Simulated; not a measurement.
# F6CdSn, PBE: a self-consistent calculation at fixed positions

Program: an electronic-structure code (development build), plane waves with its own PAW datasets. The cell is a crystal's, with a point defect. It was generated, and needn't be a real material.

## Input

Lengths are in Å, energies in eV and positions fractional. Keys for the starting density, mixing and convergence are left out.

```yaml
crystal:
  lattice:
    - [5.283374, -0.08351, 0.187293]
    - [-2.714009, 4.888288, -0.105728]
    - [0.216441, -3.24355, 4.92437]
  atoms:
    - { symbol: F, position: [0.382974, 0.199404, 0.239545] }
    - { symbol: F, position: [0.986768, 0.411197, 0.243552] }
    - { symbol: F, position: [0.812453, 0.820177, 0.291647] }
    - { symbol: F, position: [0.557068, 0.781556, 0.754604] }
    - { symbol: Cd, position: [0.969434, 0.528777, 0.731828] }
    - { symbol: F, position: [0.190091, 0.151742, 0.762402] }
    - { symbol: F, position: [0.522493, 0.003055, 0.50022] }
    - { symbol: Sn, position: [0.005439, 0.031355, 0.012096] }
kpoints:
  mp_grid: { grid: [4, 5, 4], shift: [0.5, 0.5, 0.5] }
magnetization:
  spin_polarized: false
scf:
  occupations: { method: fermi_dirac }
  lower_state_search: "off"
hamiltonian:
  pseudopotentials: { kind: paw }
  xc: pbe
basis:
  ecutwfc: 420
```

## Result

- Free energy: -19123.1192 eV per cell, -2390.3899 eV per atom (its zero depends on the PAW datasets)
- Energy extrapolated to zero smearing: -19123.0587 eV per cell
- Valence electrons: 76
- k-points at the start of the run: 40
- Spin: not polarised

Electrons near each atom are the smooth valence density's integral over a sphere (radii in Å: F 0.96, Cd 1.40, Sn 1.40). The spheres may overlap, only waves up to 11 Å⁻¹ are summed, and the values aren't ionic charges.

| Atom | Electrons |
|---|---|
| F 1 | 6.64 |
| F 2 | 6.71 |
| F 3 | 6.50 |
| F 4 | 6.58 |
| Cd 5 | 18.51 |
| F 6 | 6.67 |
| F 7 | 6.48 |
| Sn 8 | 12.80 |

Long-wave Fourier components of the smooth valence density, as its integral over the cell times exp(-iG·r), in electrons:

| h k l | d, Å | Re | Im |
|---|---|---|---|
| 0 0 1 | 4.907 | 2.12 | 9.47 |
| 0 1 -1 | 4.607 | 13.2 | 6.53 |
| 1 0 0 | 4.441 | 20.2 | 2.09 |
| 1 -1 0 | 4.390 | -0.70 | -1.51 |
| 1 -1 1 | 4.075 | 14.9 | -9.99 |
| 0 1 0 | 4.040 | 4.60 | -1.59 |
| 1 0 -1 | 3.786 | 10.7 | -10.4 |
| 1 0 1 | 2.953 | 13.4 | 2.76 |
| 0 1 -2 | 2.936 | 25.1 | -4.75 |
| 1 -1 -1 | 2.810 | 14.3 | 9.70 |
| 1 -2 1 | 2.792 | -7.31 | 11.7 |
| 1 1 -1 | 2.717 | 2.06 | 2.74 |
| 2 -1 0 | 2.636 | -7.68 | -7.81 |
| 1 -1 2 | 2.568 | 4.08 | 9.13 |

This state isn't known to be the ground state.
